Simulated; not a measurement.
# Ba2Mg4Li4Si4, a composed functional: a self-consistent calculation at fixed positions

Program: an electronic-structure code (development build), plane waves with its own PAW datasets. The cell is disordered. It was generated, and needn't be a real material.

## Input

Lengths are in Å, energies in eV and positions fractional. Keys for the starting density, mixing and convergence are left out.

```yaml
crystal:
  lattice:
    - [7.399573, -1.002335, 0.331275]
    - [-0.388434, 7.679815, -0.529836]
    - [-0.90398, -0.923367, 6.145252]
  atoms:
    - { symbol: Ba, position: [0.680231, 0.091391, 0.13706] }
    - { symbol: Ba, position: [0.014398, 0.457312, 0.994789] }
    - { symbol: Mg, position: [0.261658, 0.646409, 0.484973] }
    - { symbol: Mg, position: [0.632292, 0.639615, 0.009255] }
    - { symbol: Mg, position: [0.165703, 0.079451, 0.893352] }
    - { symbol: Mg, position: [0.414816, 0.387216, 0.216751] }
    - { symbol: Li, position: [0.652728, 0.775354, 0.526092] }
    - { symbol: Li, position: [0.319905, 0.78379, 0.933481] }
    - { symbol: Li, position: [0.279778, 0.023273, 0.30707] }
    - { symbol: Li, position: [0.415374, 0.327767, 0.73659] }
    - { symbol: Si, position: [0.722822, 0.475694, 0.612639] }
    - { symbol: Si, position: [0.438934, 0.988988, 0.670205] }
    - { symbol: Si, position: [0.967896, 0.853814, 0.101949] }
    - { symbol: Si, position: [0.979732, 0.749899, 0.676531] }
kpoints:
  mp_grid: { grid: [3, 3, 3], shift: [0.0, 0.0, 0.5] }
magnetization:
  spin_polarized: false
scf:
  occupations: { method: fermi_dirac }
  lower_state_search: "off"
hamiltonian:
  pseudopotentials: { kind: paw }
  xc: { exchange: { b88: 0.85, pbe: 0.15 }, correlation: lda }
basis:
  ecutwfc: 420
```

## Result

- Free energy: -23258.1598 eV per cell, -1661.2971 eV per atom (its zero depends on the PAW datasets)
- Energy extrapolated to zero smearing: -23258.0249 eV per cell
- Valence electrons: 88
- k-points at the start of the run: 14
- Spin: not polarised

Electrons near each atom are the smooth valence density's integral over a sphere (radii in Å: Ba 1.40, Mg 1.40, Li 1.40, Si 1.40). The spheres may overlap, only waves up to 11 Å⁻¹ are summed, and the values aren't ionic charges.

| Atom | Electrons |
|---|---|
| Ba 1 | 7.45 |
| Ba 2 | 7.48 |
| Mg 3 | 8.96 |
| Mg 4 | 8.99 |
| Mg 5 | 9.04 |
| Mg 6 | 8.96 |
| Li 7 | 2.68 |
| Li 8 | 2.75 |
| Li 9 | 2.72 |
| Li 10 | 2.69 |
| Si 11 | 3.16 |
| Si 12 | 3.25 |
| Si 13 | 3.27 |
| Si 14 | 3.23 |

Long-wave Fourier components of the smooth valence density, as its integral over the cell times exp(-iG·r), in electrons:

| h k l | d, Å | Re | Im |
|---|---|---|---|
| 0 1 0 | 7.377 | -6.95 | 5.72 |
| 1 0 0 | 7.288 | -8.24 | -9.65 |
| 0 0 1 | 6.098 | 17.0 | -2.68 |
| 1 -1 0 | 5.826 | 6.99 | -3.94 |
| 0 1 -1 | 5.328 | 8.15 | -12.0 |
| 1 0 -1 | 4.988 | 1.59 | -1.43 |
| 1 1 0 | 4.717 | 1.87 | -0.17 |
| 1 0 1 | 4.418 | 6.46 | 14.9 |
| 1 -1 1 | 4.392 | 17.7 | -4.46 |
| 0 1 1 | 4.252 | -1.66 | -2.54 |
| 1 1 -1 | 4.216 | -21.7 | -6.56 |
| 1 -1 -1 | 4.053 | 6.26 | -1.76 |
| 0 2 0 | 3.688 | 6.29 | -10.6 |
| 2 0 0 | 3.644 | -6.74 | -6.88 |

This state isn't known to be the ground state.
